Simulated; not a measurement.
# Te4PdAuI2, PBE: a self-consistent calculation at fixed positions

Program: an electronic-structure code (development build), plane waves with its own PAW datasets. The cell is a crystal's, with a point defect. It was generated, and needn't be a real material.

## Input

Lengths are in Å, energies in eV and positions fractional. Keys for the starting density, mixing and convergence are left out.

```yaml
crystal:
  lattice:
    - [3.991189, -0.029924, -0.008191]
    - [-0.092804, 12.368509, 0.229865]
    - [-0.009574, 0.086636, 4.688228]
  atoms:
    - { symbol: Te, position: [0.503564, 0.079757, 0.194825] }
    - { symbol: Te, position: [0.476422, 0.417204, 0.193338] }
    - { symbol: Te, position: [0.495795, 0.915684, 0.805681] }
    - { symbol: Te, position: [0.50392, 0.577828, 0.810797] }
    - { symbol: Pd, position: [0.987207, 0.996753, 0.501977] }
    - { symbol: Au, position: [0.984484, 0.499438, 0.503356] }
    - { symbol: I, position: [0.999509, 0.254055, 0.7359] }
    - { symbol: I, position: [0.002515, 0.75004, 0.28146] }
kpoints:
  mp_grid: { grid: [5, 2, 4], shift: [0.0, 0.0, 0.0] }
magnetization:
  spin_polarized: false
scf:
  occupations: { method: cold, width: 0.0395 }
  lower_state_search: "off"
hamiltonian:
  pseudopotentials: { kind: paw }
  xc: pbe
basis:
  ecutwfc: 420
```

## Result

- Free energy: -63068.4594 eV per cell, -7883.5574 eV per atom (its zero depends on the PAW datasets)
- Energy extrapolated to zero smearing: -63068.4587 eV per cell
- Valence electrons: 135
- k-points at the start of the run: 22
- Spin: not polarised

Electrons near each atom are the smooth valence density's integral over a sphere (radii in Å: Te 1.40, Pd 1.40, Au 1.40, I 1.40). The spheres may overlap, only waves up to 11 Å⁻¹ are summed, and the values aren't ionic charges.

| Atom | Electrons |
|---|---|
| Te 1 | 14.06 |
| Te 2 | 14.11 |
| Te 3 | 14.06 |
| Te 4 | 14.12 |
| Pd 5 | 17.37 |
| Au 6 | 17.96 |
| I 7 | 15.04 |
| I 8 | 15.04 |

Long-wave Fourier components of the smooth valence density, as its integral over the cell times exp(-iG·r), in electrons:

| h k l | d, Å | Re | Im |
|---|---|---|---|
| 0 1 0 | 12.361 | -1.44 | 0.26 |
| 0 2 0 | 6.181 | 31.9 | 2.39 |
| 0 0 1 | 4.686 | -16.6 | 0.59 |
| 0 1 1 | 4.436 | 3.85 | -2.23 |
| 0 1 -1 | 4.329 | -3.80 | -0.79 |
| 0 3 0 | 4.120 | -0.14 | 0.63 |
| 1 0 0 | 3.991 | 7.32 | 0.91 |
| 1 -1 0 | 3.814 | -0.09 | 0.69 |
| 0 2 1 | 3.802 | -16.9 | -0.40 |
| 1 1 0 | 3.781 | -1.00 | 1.08 |
| 0 2 -1 | 3.669 | -14.5 | -0.91 |
| 1 -2 0 | 3.376 | -20.0 | 1.15 |
| 1 2 0 | 3.330 | -16.1 | 2.39 |
| 0 3 1 | 3.153 | -57.4 | -0.14 |

This state isn't known to be the ground state.
